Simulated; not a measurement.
# Pd4As4Se4, PBE with spin-orbit coupling: a self-consistent calculation at fixed positions

Program: an electronic-structure code (development build), plane waves with its own PAW datasets. The cell matches entry 9012263 of the Crystallography Open Database, at 0.974 times its volume per atom.

## Input

Lengths are in Å, energies in eV and positions fractional. Keys for the starting density, mixing and convergence are left out.

```yaml
crystal:
  lattice:
    - [6.040489, 0.0, 0.0]
    - [0.0, 6.040489, 0.0]
    - [0.0, 0.0, 6.040489]
  atoms:
    - { symbol: Pd, position: [0.9939, 0.9939, 0.9939] }
    - { symbol: Pd, position: [0.5061, 0.0061, 0.4939] }
    - { symbol: Pd, position: [0.4939, 0.5061, 0.0061] }
    - { symbol: Pd, position: [0.0061, 0.4939, 0.5061] }
    - { symbol: As, position: [0.61403, 0.61403, 0.61403] }
    - { symbol: As, position: [0.88597, 0.38597, 0.11403] }
    - { symbol: As, position: [0.11403, 0.88597, 0.38597] }
    - { symbol: As, position: [0.38597, 0.11403, 0.88597] }
    - { symbol: Se, position: [0.3838, 0.3838, 0.3838] }
    - { symbol: Se, position: [0.1162, 0.6162, 0.8838] }
    - { symbol: Se, position: [0.8838, 0.1162, 0.6162] }
    - { symbol: Se, position: [0.6162, 0.8838, 0.1162] }
kpoints:
  mp_grid: { grid: [3, 3, 3], shift: [0.0, 0.0, 0.0] }
magnetization:
  noncollinear: true
  spin_orbit: true
scf:
  occupations: { method: cold, width: 0.0378 }
hamiltonian:
  pseudopotentials: { kind: paw_fr }
  xc: pbe
basis:
  ecutwfc: 420
```

## Result

- Free energy: -69205.1136 eV per cell, -5767.0928 eV per atom (its zero depends on the PAW datasets)
- Energy extrapolated to zero smearing: -69205.1129 eV per cell
- Valence electrons: 196
- k-points at the start of the run: 4
- Spin: spinor wavefunctions, with every site's spin moment under 0.01 μB

Electrons near each atom are the smooth valence density's integral over a sphere (radii in Å: Pd 1.40, As 1.40, Se 1.40). The spheres may overlap, only waves up to 11 Å⁻¹ are summed, and the values aren't ionic charges.

| Atom | Electrons |
|---|---|
| Pd 1 | 17.54 |
| Pd 2 | 17.54 |
| Pd 3 | 17.54 |
| Pd 4 | 17.54 |
| As 5 | 14.05 |
| As 6 | 14.05 |
| As 7 | 14.05 |
| As 8 | 14.05 |
| Se 9 | 15.22 |
| Se 10 | 15.22 |
| Se 11 | 15.22 |
| Se 12 | 15.22 |

Long-wave Fourier components of the smooth valence density, as its integral over the cell times exp(-iG·r), in electrons:

| h k l | d, Å | Re | Im |
|---|---|---|---|
| 0 1 1 | 4.271 | 0.00 | 4.09 |
| 0 1 -1 | 4.271 | 0.00 | 4.09 |
| 1 0 1 | 4.271 | 0.00 | 4.09 |
| 1 0 -1 | 4.271 | 0.00 | -4.09 |
| 1 1 0 | 4.271 | 0.00 | 4.09 |
| 1 -1 0 | 4.271 | 0.00 | 4.09 |
| 1 1 1 | 3.487 | 13.3 | 1.64 |
| 1 1 -1 | 3.487 | 13.3 | -1.64 |
| 1 -1 1 | 3.487 | 13.3 | -1.64 |
| 1 -1 -1 | 3.487 | 13.3 | 1.64 |
| 0 0 2 | 3.020 | 56.9 | 0.00 |
| 0 2 0 | 3.020 | 56.9 | 0.00 |
| 2 0 0 | 3.020 | 56.9 | 0.00 |
| 0 1 2 | 2.701 | 0.00 | 1.05 |

This state isn't known to be the ground state.
